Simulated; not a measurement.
# W2Ge4, a composed functional: a self-consistent calculation at fixed positions

Program: an electronic-structure code (development build), plane waves with its own PAW datasets. The cell is strained, with displaced atoms. It was generated, and needn't be a real material.

## Input

Lengths are in Å, energies in eV and positions fractional. Keys for the starting density, mixing and convergence are left out.

```yaml
crystal:
  lattice:
    - [-0.002461, 6.604763, 0.020444]
    - [3.28457, -0.001231, 0.008121]
    - [1.63076, 1.636844, -4.464365]
  atoms:
    - { symbol: W, position: [0.98927, 0.016838, 0.013596] }
    - { symbol: W, position: [0.481122, 0.024355, 0.983597] }
    - { symbol: Ge, position: [0.160185, 0.353781, 0.320135] }
    - { symbol: Ge, position: [0.673846, 0.331855, 0.326898] }
    - { symbol: Ge, position: [0.330652, 0.663761, 0.646092] }
    - { symbol: Ge, position: [0.822436, 0.667209, 0.664747] }
kpoints:
  mp_grid: { grid: [3, 6, 4], shift: [0.0, 0.5, 0.0] }
magnetization:
  spin_polarized: false
scf:
  occupations: { method: fermi_dirac }
  lower_state_search: "off"
hamiltonian:
  pseudopotentials: { kind: paw }
  xc: { exchange: r2scan, correlation: pbesol }
basis:
  ecutwfc: 500
```

## Result

- Free energy: -38050.3121 eV per cell, -6341.7187 eV per atom (its zero depends on the PAW datasets)
- Energy extrapolated to zero smearing: -38050.2824 eV per cell
- Valence electrons: 84
- k-points at the start of the run: 36
- Spin: not polarised

Electrons near each atom are the smooth valence density's integral over a sphere (radii in Å: W 1.40, Ge 1.40). The spheres may overlap, only waves up to 11 Å⁻¹ are summed, and the values aren't ionic charges.

| Atom | Electrons |
|---|---|
| W 1 | 12.39 |
| W 2 | 12.32 |
| Ge 3 | 13.17 |
| Ge 4 | 13.13 |
| Ge 5 | 13.09 |
| Ge 6 | 13.10 |

Long-wave Fourier components of the smooth valence density, as its integral over the cell times exp(-iG·r), in electrons:

| h k l | d, Å | Re | Im |
|---|---|---|---|
| 1 0 0 | 6.208 | 0.42 | 0.22 |
| 0 0 1 | 4.473 | -2.71 | -1.41 |
| 1 0 1 | 4.413 | 0.26 | -3.19 |
| 1 0 -1 | 3.155 | 1.03 | 2.15 |
| 2 0 0 | 3.104 | -6.22 | 2.03 |
| 2 0 1 | 3.092 | -3.10 | 0.93 |
| 0 1 0 | 3.088 | -5.75 | -1.41 |
| 0 1 1 | 3.078 | -3.34 | -2.56 |
| 1 -1 0 | 2.904 | -1.13 | 0.64 |
| 1 1 1 | 2.898 | -0.61 | -1.92 |
| 1 1 0 | 2.645 | 0.05 | 0.19 |
| 1 -1 -1 | 2.637 | -0.19 | -2.75 |
| 1 0 2 | 2.379 | -2.21 | -2.75 |
| 2 -1 0 | 2.330 | 42.2 | 5.35 |

This state isn't known to be the ground state.
